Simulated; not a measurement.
# Cr2O2Cl2, a composed functional: a self-consistent calculation at fixed positions

Program: an electronic-structure code (development build), plane waves with its own PAW datasets. The cell is a known structure type with other elements put in, at an estimated volume. It was generated, and needn't be a real material.

## Input

Lengths are in Å, energies in eV and positions fractional. Keys for the starting density, mixing and convergence are left out.

```yaml
crystal:
  lattice:
    - [3.610555, 0.0, 0.0]
    - [0.0, 3.324533, 0.0]
    - [0.0, 0.0, 8.131615]
  atoms:
    - { symbol: Cr, position: [0.25, 0.75, 0.1108], spin: 3.0 }
    - { symbol: Cr, position: [0.75, 0.25, 0.8892], spin: 3.0 }
    - { symbol: O, position: [0.25, 0.25, 0.945], spin: 0.0 }
    - { symbol: O, position: [0.75, 0.75, 0.055], spin: 0.0 }
    - { symbol: Cl, position: [0.25, 0.25, 0.328], spin: 0.0 }
    - { symbol: Cl, position: [0.75, 0.75, 0.672], spin: 0.0 }
kpoints:
  mp_grid: { grid: [5, 5, 3], shift: [0, 0, 0] }
magnetization:
  spin_polarized: true
scf:
  occupations: { method: fermi_dirac }
hamiltonian:
  pseudopotentials: { kind: paw }
  xc:
    exchange: pbe
    correlation: pbe
    exx: { coeff: 0.369, omega: 0.254 }
basis:
  ecutwfc: 420
```

## Result

- Free energy: -10054.3214 eV per cell, -1675.7202 eV per atom (its zero depends on the PAW datasets)
- Energy extrapolated to zero smearing: -10054.3214 eV per cell
- Valence electrons: 54
- k-points at the start of the run: 18
- Spin: collinear
- Total spin moment of the cell: about 6.0 μB

Electrons near each atom are the smooth valence density's integral over a sphere (radii in Å: Cr 1.40, O 0.95, Cl 1.28). The spheres may overlap, only waves up to 11 Å⁻¹ are summed, and the values aren't ionic charges. The spin moments are the program's own, from other spheres that don't overlap.

| Atom | Electrons | Spin moment, μB |
|---|---|---|
| Cr 1 | 13.81 | 2.40 |
| Cr 2 | 13.81 | 2.40 |
| O 3 | 5.87 | 0.01 |
| O 4 | 5.87 | 0.01 |
| Cl 5 | 6.25 | -0.03 |
| Cl 6 | 6.25 | -0.03 |

Long-wave Fourier components of the smooth valence density, as its integral over the cell times exp(-iG·r), in electrons:

| h k l | d, Å | Re | Im |
|---|---|---|---|
| 0 0 1 | 8.132 | 24.7 | 0.00 |
| 0 0 2 | 4.066 | 6.35 | 0.00 |
| 1 0 1 | 3.300 | -16.2 | 0.00 |
| 1 0 -1 | 3.300 | 16.2 | 0.00 |
| 0 1 1 | 3.077 | 8.62 | 0.00 |
| 0 1 -1 | 3.077 | -8.62 | 0.00 |
| 0 0 3 | 2.711 | 1.74 | 0.00 |
| 1 0 2 | 2.700 | -6.75 | 0.00 |
| 1 0 -2 | 2.700 | 6.75 | 0.00 |
| 0 1 2 | 2.574 | 26.0 | 0.00 |
| 0 1 -2 | 2.574 | -26.0 | 0.00 |
| 1 1 0 | 2.446 | 3.33 | 0.00 |
| 1 -1 0 | 2.446 | -3.33 | 0.00 |
| 1 1 1 | 2.342 | 6.82 | 0.00 |

This state isn't known to be the ground state.
